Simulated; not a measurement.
# YbBiAu, r2SCAN: a self-consistent calculation at fixed positions

Program: an electronic-structure code (development build), plane waves with its own PAW datasets. The cell matches entry 1510603 of the Crystallography Open Database, at 0.985 times its volume per atom.

## Input

Lengths are in Å, energies in eV and positions fractional. Keys for the starting density, mixing and convergence are left out.

```yaml
crystal:
  lattice:
    - [0.0, 3.405948, 3.405948]
    - [3.405948, 0.0, 3.405948]
    - [3.405948, 3.405948, 0.0]
  atoms:
    - { symbol: Yb, position: [0.25, 0.25, 0.25] }
    - { symbol: Bi, position: [0.5, 0.5, 0.5] }
    - { symbol: Au, position: [0.0, 0.0, 0.0] }
kpoints:
  mp_grid: { grid: [5, 5, 5], shift: [0.0, 0.0, 0.0] }
magnetization:
  spin_polarized: false
scf:
  occupations: { method: cold, width: 0.0152 }
  lower_state_search: "off"
hamiltonian:
  pseudopotentials: { kind: paw }
  xc: r2scan
basis:
  ecutwfc: 500
```

## Result

- Free energy: -39381.4147 eV per cell, -13127.1382 eV per atom (its zero depends on the PAW datasets)
- Energy extrapolated to zero smearing: -39381.4145 eV per cell
- Valence electrons: 58
- k-points at the start of the run: 10
- Spin: not polarised

Electrons near each atom are the smooth valence density's integral over a sphere (radii in Å: Yb 1.40, Bi 1.40, Au 1.40). The spheres may overlap, only waves up to 11 Å⁻¹ are summed, and the values aren't ionic charges.

| Atom | Electrons |
|---|---|
| Yb 1 | 22.19 |
| Bi 2 | 13.01 |
| Au 3 | 17.84 |

Long-wave Fourier components of the smooth valence density, as the integral over the cell of the density times exp(-iG·r), in electrons:

| h k l | d, Å | Re | Im |
|---|---|---|---|
| 0 0 1 | 3.933 | 4.12 | -18.7 |
| 0 1 0 | 3.933 | 4.12 | -18.7 |
| 1 0 0 | 3.933 | 4.12 | -18.7 |
| 1 1 1 | 3.933 | 4.12 | 18.7 |
| 0 1 1 | 3.406 | 4.36 | 0.00 |
| 1 0 1 | 3.406 | 4.36 | 0.00 |
| 1 1 0 | 3.406 | 4.36 | 0.00 |
| 1 2 1 | 2.408 | 29.4 | 0.00 |
| 2 1 1 | 2.408 | 29.4 | 0.00 |
| 0 1 -1 | 2.408 | 29.4 | 0.00 |
| 1 0 -1 | 2.408 | 29.4 | 0.00 |
| 1 1 2 | 2.408 | 29.4 | 0.00 |
| 1 -1 0 | 2.408 | 29.4 | 0.00 |
| 0 1 2 | 2.054 | 2.84 | 12.2 |

This state isn't known to be the ground state.
